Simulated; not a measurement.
# SrF6Ti, PBE +U: a self-consistent calculation at fixed positions

Program: an electronic-structure code (development build), plane waves with its own PAW datasets. The cell is a known structure type with other elements put in, at an estimated volume. It was generated, and needn't be a real material.

## Input

Lengths are in Å, energies in eV and positions fractional. Keys for the starting density, mixing and convergence are left out.

```yaml
crystal:
  lattice:
    - [3.566743, 2.059259, 2.29555]
    - [-3.566743, 2.059259, 2.29555]
    - [0.0, -4.118517, 2.29555]
  atoms:
    - { symbol: Sr, position: [0.5, 0.5, 0.5] }
    - { symbol: F, position: [0.263, 0.888, 0.263] }
    - { symbol: F, position: [0.263, 0.263, 0.888] }
    - { symbol: F, position: [0.888, 0.263, 0.263] }
    - { symbol: F, position: [0.737, 0.112, 0.737] }
    - { symbol: F, position: [0.112, 0.737, 0.737] }
    - { symbol: F, position: [0.737, 0.737, 0.112] }
    - { symbol: Ti, position: [0.0, 0.0, 0.0] }
kpoints:
  mp_grid: { grid: [4, 4, 4], shift: [0.0, 0.0, 0.0] }
magnetization:
  spin_polarized: false
scf:
  occupations: { method: fermi_dirac }
hamiltonian:
  pseudopotentials: { kind: paw }
  xc: pbe
  hubbard:
    projectors: all-electron-ortho-atomic
    sites: [{ species: Ti, l: d, u_eff: 4.65 }]
    double_counting: amf
basis:
  ecutwfc: 420
```

## Result

- Free energy: -10905.4960 eV per cell, -1363.1870 eV per atom (its zero depends on the PAW datasets)
- Energy extrapolated to zero smearing: -10905.4960 eV per cell
- Valence electrons: 64
- k-points at the start of the run: 13
- Spin: not polarised

Electrons near each atom are the smooth valence density's integral over a sphere (radii in Å: Sr 1.40, F 0.96, Ti 1.40). The spheres may overlap, only waves up to 11 Å⁻¹ are summed, and the values aren't ionic charges.

| Atom | Electrons |
|---|---|
| Sr 1 | 7.93 |
| F 2 | 6.76 |
| F 3 | 6.76 |
| F 4 | 6.76 |
| F 5 | 6.76 |
| F 6 | 6.76 |
| F 7 | 6.76 |
| Ti 8 | 13.31 |

Eigenvalues of the Hubbard occupation matrices (for one spin):

- Ti 8 3d: 0.18 0.18 0.18 0.28 0.28

Long-wave Fourier components of the smooth valence density, as the integral over the cell of the density times exp(-iG·r), in electrons:

| h k l | d, Å | Re | Im |
|---|---|---|---|
| 0 0 1 | 4.599 | 10.1 | 0.00 |
| 0 1 0 | 4.599 | 10.1 | 0.00 |
| 1 0 0 | 4.599 | 10.1 | 0.00 |
| 0 1 -1 | 3.567 | 8.51 | 0.00 |
| 1 0 -1 | 3.567 | 8.51 | 0.00 |
| 1 -1 0 | 3.567 | 8.51 | 0.00 |
| 0 1 1 | 3.008 | 13.8 | 0.00 |
| 1 0 1 | 3.008 | 13.8 | 0.00 |
| 1 1 0 | 3.008 | 13.8 | 0.00 |
| 1 1 -1 | 2.818 | 11.8 | 0.00 |
| 1 -1 1 | 2.818 | 11.8 | 0.00 |
| 1 -1 -1 | 2.818 | 11.8 | 0.00 |
| 0 0 2 | 2.299 | -7.77 | 0.00 |
| 0 2 0 | 2.299 | -7.77 | 0.00 |

This state isn't known to be the ground state.
